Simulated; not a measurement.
# C5N2SiH8, a composed functional: a self-consistent calculation at fixed positions

Program: an electronic-structure code (development build), plane waves with its own PAW datasets. The system is an isolated atom, molecule or cluster in a periodic box.

## Input

Lengths are in Å, energies in eV and positions fractional. Keys for the starting density, mixing and convergence are left out.

```yaml
crystal:
  lattice:
    - [15.142343, 0.0, 0.0]
    - [0.0, 15.462626, 0.0]
    - [0.0, 0.0, 14.5755]
  atoms:
    - { symbol: C, position: [0.451570614, 0.430842506, 0.591550008] }
    - { symbol: C, position: [0.50082019, 0.470448764, 0.5282161] }
    - { symbol: "N", position: [0.483721855, 0.456020635, 0.433812245] }
    - { symbol: C, position: [0.421716075, 0.402682417, 0.406304998] }
    - { symbol: C, position: [0.36660066, 0.3543247, 0.474495444] }
    - { symbol: C, position: [0.38045257, 0.376428266, 0.567610033] }
    - { symbol: Si, position: [0.589110773, 0.546959039, 0.564736643] }
    - { symbol: "N", position: [0.579178511, 0.650363098, 0.499980646] }
    - { symbol: H, position: [0.463306986, 0.444819458, 0.665614319] }
    - { symbol: H, position: [0.414798942, 0.388244292, 0.334385681] }
    - { symbol: H, position: [0.321868196, 0.315201216, 0.449606499] }
    - { symbol: H, position: [0.342453087, 0.337993714, 0.615070624] }
    - { symbol: H, position: [0.580597221, 0.569995753, 0.653867775] }
    - { symbol: H, position: [0.678131804, 0.509754792, 0.544844712] }
    - { symbol: H, position: [0.560658218, 0.627660263, 0.432475346] }
    - { symbol: H, position: [0.525611591, 0.684798784, 0.518416845] }
kpoints:
  mp_grid: { grid: [1, 1, 1], shift: [0.0, 0.0, 0.0] }
magnetization:
  spin_polarized: false
scf:
  occupations: { method: fermi_dirac }
  lower_state_search: "off"
hamiltonian:
  pseudopotentials: { kind: paw }
  xc:
    exchange: { pbe: { weight: 1.0, kappa: 1.127, mu: 0.1978 } }
    correlation: { pbe: { weight: 1.0, beta: 0.0333 } }
basis:
  ecutwfc: 420
```

## Result

- Free energy: -2796.7378 eV per cell, -174.7961 eV per atom (its zero depends on the PAW datasets)
- Energy extrapolated to zero smearing: -2796.7378 eV per cell
- Valence electrons: 42
- k-points at the start of the run: 1
- Spin: not polarised

Electrons near each atom are the smooth valence density's integral over a sphere (radii in Å: C 1.06, N 1.02, Si 1.40, H 0.66). The spheres may overlap, only waves up to 11 Å⁻¹ are summed, and the values aren't ionic charges.

| Atom | Electrons |
|---|---|
| C 1 | 4.75 |
| C 2 | 4.70 |
| N 3 | 5.39 |
| C 4 | 4.74 |
| C 5 | 4.61 |
| C 6 | 4.62 |
| Si 7 | 4.40 |
| N 8 | 5.25 |
| H 9 | 0.85 |
| H 10 | 0.89 |
| H 11 | 1.03 |
| H 12 | 0.89 |
| H 13 | 0.82 |
| H 14 | 0.73 |
| H 15 | 0.86 |
| H 16 | 0.98 |

Long-wave Fourier components of the smooth valence density, as its integral over the cell times exp(-iG·r), in electrons:

| h k l | d, Å | Re | Im |
|---|---|---|---|
| 0 1 0 | 15.463 | -32.6 | -7.19 |
| 1 0 0 | 15.142 | -34.9 | -5.05 |
| 0 0 1 | 14.575 | -36.8 | 2.20 |
| 1 1 0 | 10.819 | 16.9 | 7.98 |
| 1 -1 0 | 10.819 | 38.3 | -1.83 |
| 0 1 1 | 10.606 | 27.6 | 3.58 |
| 0 1 -1 | 10.606 | 29.0 | 7.76 |
| 1 0 1 | 10.501 | 29.3 | 2.47 |
| 1 0 -1 | 10.501 | 31.6 | 5.64 |
| 1 1 1 | 8.687 | -12.7 | -4.93 |
| 1 1 -1 | 8.687 | -16.1 | -7.29 |
| 1 -1 1 | 8.687 | -32.9 | 3.13 |
| 1 -1 -1 | 8.687 | -33.8 | -0.59 |
| 0 2 0 | 7.731 | 12.1 | 11.5 |

This state isn't known to be the ground state.
